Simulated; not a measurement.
# F6CrRb2, r2SCAN +U: a self-consistent calculation at fixed positions

Program: an electronic-structure code (development build), plane waves with its own PAW datasets. The cell is a known structure type with other elements put in, at an estimated volume. It was generated, and needn't be a real material.

## Input

Lengths are in Å, energies in eV and positions fractional. Keys for the starting density, mixing and convergence are left out.

```yaml
crystal:
  lattice:
    - [0.0, 4.199563, 4.199563]
    - [4.199563, 0.0, 4.199563]
    - [4.199563, 4.199563, 0.0]
  atoms:
    - { symbol: F, position: [0.798, 0.202, 0.202] }
    - { symbol: F, position: [0.202, 0.798, 0.202] }
    - { symbol: F, position: [0.202, 0.798, 0.798] }
    - { symbol: F, position: [0.798, 0.202, 0.798] }
    - { symbol: F, position: [0.202, 0.202, 0.798] }
    - { symbol: F, position: [0.798, 0.798, 0.202] }
    - { symbol: Cr, position: [0.0, 0.0, 0.0] }
    - { symbol: Rb, position: [0.25, 0.25, 0.25] }
    - { symbol: Rb, position: [0.75, 0.75, 0.75] }
kpoints:
  mp_grid: { grid: [4, 4, 4], shift: [0.0, 0.0, 0.0] }
magnetization:
  spin_polarized: true
scf:
  occupations: { method: fermi_dirac, width: 0.1107 }
hamiltonian:
  pseudopotentials: { kind: paw }
  xc: r2scan
  hubbard:
    projectors: atomic
    sites: [{ species: Cr, l: d, u_eff: 4.0 }]
    double_counting: amf
basis:
  ecutwfc: 500
```

## Result

- Free energy: -14806.1287 eV per cell, -1645.1254 eV per atom (its zero depends on the PAW datasets)
- Energy extrapolated to zero smearing: -14806.1287 eV per cell
- Valence electrons: 74
- k-points at the start of the run: 36 (the crystal's symmetry wasn't imposed)
- Spin: collinear
- Total spin moment of the cell: about 2.0 μB

Electrons near each atom are the smooth valence density's integral over a sphere (radii in Å: F 0.96, Cr 1.40, Rb 1.40). The spheres may overlap, only waves up to 11 Å⁻¹ are summed, and the values aren't ionic charges. The spin moments are the program's own, from other spheres that don't overlap.

| Atom | Electrons | Spin moment, μB |
|---|---|---|
| F 1 | 6.84 | 0.04 |
| F 2 | 6.84 | 0.04 |
| F 3 | 6.84 | 0.04 |
| F 4 | 6.84 | 0.04 |
| F 5 | 6.84 | 0.04 |
| F 6 | 6.84 | 0.04 |
| Cr 7 | 17.90 | 1.38 |
| Rb 8 | 7.46 | 0.00 |
| Rb 9 | 7.46 | 0.00 |

Eigenvalues of the Hubbard occupation matrices (spin up; spin down):

- Cr 7 3d: 0.36 0.50 0.50 0.97 0.97; 0.32 0.32 0.38 0.51 0.51

Long-wave Fourier components of the smooth valence density, as its integral over the cell times exp(-iG·r), in electrons:

| h k l | d, Å | Re | Im |
|---|---|---|---|
| 0 0 1 | 4.849 | 22.9 | 0.00 |
| 0 1 0 | 4.849 | 22.9 | 0.00 |
| 1 0 0 | 4.849 | 22.9 | 0.00 |
| 1 1 1 | 4.849 | 22.9 | 0.00 |
| 0 1 1 | 4.200 | 14.0 | 0.00 |
| 1 0 1 | 4.200 | 14.0 | 0.00 |
| 1 1 0 | 4.200 | 14.0 | 0.00 |
| 0 1 -1 | 2.970 | 10.2 | 0.00 |
| 1 0 -1 | 2.970 | 10.2 | 0.00 |
| 1 1 2 | 2.970 | 10.2 | 0.00 |
| 1 2 1 | 2.970 | 10.2 | 0.00 |
| 1 -1 0 | 2.970 | 10.2 | 0.00 |
| 2 1 1 | 2.970 | 10.2 | 0.00 |
| 0 1 2 | 2.532 | 6.18 | 0.00 |

This state isn't known to be the ground state.
